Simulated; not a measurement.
# HoSi2Pt2, a composed functional: a self-consistent calculation at fixed positions

Program: an electronic-structure code (development build), plane waves with its own PAW datasets. The cell is a slab in vacuum. It was generated, and needn't be a real material.

## Input

Lengths are in Å, energies in eV and positions fractional. Keys for the starting density, mixing and convergence are left out.

```yaml
crystal:
  lattice:
    - [5.748746, 0.0, 0.0]
    - [1.530038, 3.796527, 0.0]
    - [0.0, 0.0, 11.365947]
  atoms:
    - { symbol: Ho, position: [0.154907, 0.896177, 0.160182] }
    - { symbol: Si, position: [0.772121, 0.610883, 0.036904] }
    - { symbol: Si, position: [0.490252, 0.259064, 0.269373] }
    - { symbol: Pt, position: [0.74294, 0.661085, 0.255317] }
    - { symbol: Pt, position: [0.57231, 0.279044, 0.067722] }
kpoints:
  mp_grid: { grid: [4, 5, 1], shift: [0.5, 0.5, 0.0] }
magnetization:
  spin_polarized: false
scf:
  occupations: { method: gaussian, width: 0.1042 }
  lower_state_search: "off"
hamiltonian:
  pseudopotentials: { kind: paw }
  xc: { exchange: { rpbe: 0.17, b88: 0.83 }, correlation: pbe }
basis:
  ecutwfc: 420
```

## Result

- Free energy: -37740.2897 eV per cell, -7548.0579 eV per atom (its zero depends on the PAW datasets)
- Energy extrapolated to zero smearing: -37740.1849 eV per cell
- Valence electrons: 65
- k-points at the start of the run: 10
- Spin: not polarised

Electrons near each atom are the smooth valence density's integral over a sphere (radii in Å: Ho 1.40, Si 1.40, Pt 1.40). The spheres may overlap, only waves up to 11 Å⁻¹ are summed, and the values aren't ionic charges.

| Atom | Electrons |
|---|---|
| Ho 1 | 18.90 |
| Si 2 | 3.73 |
| Si 3 | 3.51 |
| Pt 4 | 17.03 |
| Pt 5 | 17.27 |

Long-wave Fourier components of the smooth valence density, as its integral over the cell times exp(-iG·r), in electrons:

| h k l | d, Å | Re | Im |
|---|---|---|---|
| 0 0 1 | 11.366 | 29.1 | -45.9 |
| 0 0 2 | 5.683 | -13.2 | -27.5 |
| 1 0 0 | 5.332 | -6.68 | 9.66 |
| 1 0 1 | 4.827 | -0.49 | 0.40 |
| 1 0 -1 | 4.827 | -11.9 | -0.15 |
| 1 0 2 | 3.889 | -16.4 | -1.68 |
| 1 0 -2 | 3.889 | -1.56 | -2.32 |
| 1 1 0 | 3.845 | 10.5 | -1.13 |
| 0 1 0 | 3.796 | 1.48 | 7.04 |
| 0 0 3 | 3.789 | -8.63 | -0.90 |
| 1 1 1 | 3.643 | 8.17 | 1.16 |
| 1 1 -1 | 3.643 | 19.4 | 10.3 |
| 0 1 1 | 3.601 | 15.3 | -7.62 |
| 0 1 -1 | 3.601 | -8.72 | -3.45 |

This state isn't known to be the ground state.
